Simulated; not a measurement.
# KF2, r2SCAN: a self-consistent calculation at fixed positions

Program: an electronic-structure code (development build), plane waves with its own PAW datasets. The system is an isolated atom, molecule or cluster in a periodic box.

## Input

Lengths are in Å, energies in eV and positions fractional. Keys for the starting density, mixing and convergence are left out.

```yaml
crystal:
  lattice:
    - [14.906309, 0.0, 0.0]
    - [0.0, 10.695479, 0.0]
    - [0.0, 0.0, 12.641991]
  atoms:
    - { symbol: K, position: [0.501022326, 0.499694193, 0.503779268] }
    - { symbol: F, position: [0.64985618, 0.487996067, 0.412858377] }
    - { symbol: F, position: [0.35014382, 0.512003933, 0.587141623] }
kpoints:
  mp_grid: { grid: [1, 1, 1], shift: [0.0, 0.0, 0.0] }
magnetization:
  spin_polarized: false
scf:
  occupations: { method: gaussian, width: 0.0224 }
  lower_state_search: "off"
hamiltonian:
  pseudopotentials: { kind: paw }
  xc: r2scan
basis:
  ecutwfc: 500
```

## Result

- Free energy: -3159.4280 eV per cell, -1053.1427 eV per atom (its zero depends on the PAW datasets)
- Energy extrapolated to zero smearing: -3159.4160 eV per cell
- Valence electrons: 23
- k-points at the start of the run: 1
- Spin: not polarised

Electrons near each atom are the smooth valence density's integral over a sphere (radii in Å: K 1.40, F 0.96). The spheres may overlap, only waves up to 11 Å⁻¹ are summed, and the values aren't ionic charges.

| Atom | Electrons |
|---|---|
| K 1 | 7.81 |
| F 2 | 6.50 |
| F 3 | 6.50 |

Long-wave Fourier components of the smooth valence density, as its integral over the cell times exp(-iG·r), in electrons:

| h k l | d, Å | Re | Im |
|---|---|---|---|
| 1 0 0 | 14.906 | -16.6 | 0.05 |
| 0 0 1 | 12.642 | -20.4 | 0.19 |
| 0 1 0 | 10.695 | -22.3 | -0.01 |
| 1 0 1 | 9.642 | 21.1 | -0.23 |
| 1 0 -1 | 9.642 | 8.95 | 0.14 |
| 1 1 0 | 8.690 | 16.9 | -0.03 |
| 1 -1 0 | 8.690 | 15.2 | -0.06 |
| 0 1 1 | 8.165 | 19.2 | -0.17 |
| 0 1 -1 | 8.165 | 20.3 | 0.20 |
| 2 0 0 | 7.453 | 3.20 | -0.09 |
| 1 1 1 | 7.161 | -20.8 | 0.21 |
| 1 1 -1 | 7.161 | -9.69 | -0.14 |
| 1 -1 1 | 7.161 | -20.0 | 0.24 |
| 1 -1 -1 | 7.161 | -7.58 | -0.12 |

This state isn't known to be the ground state.
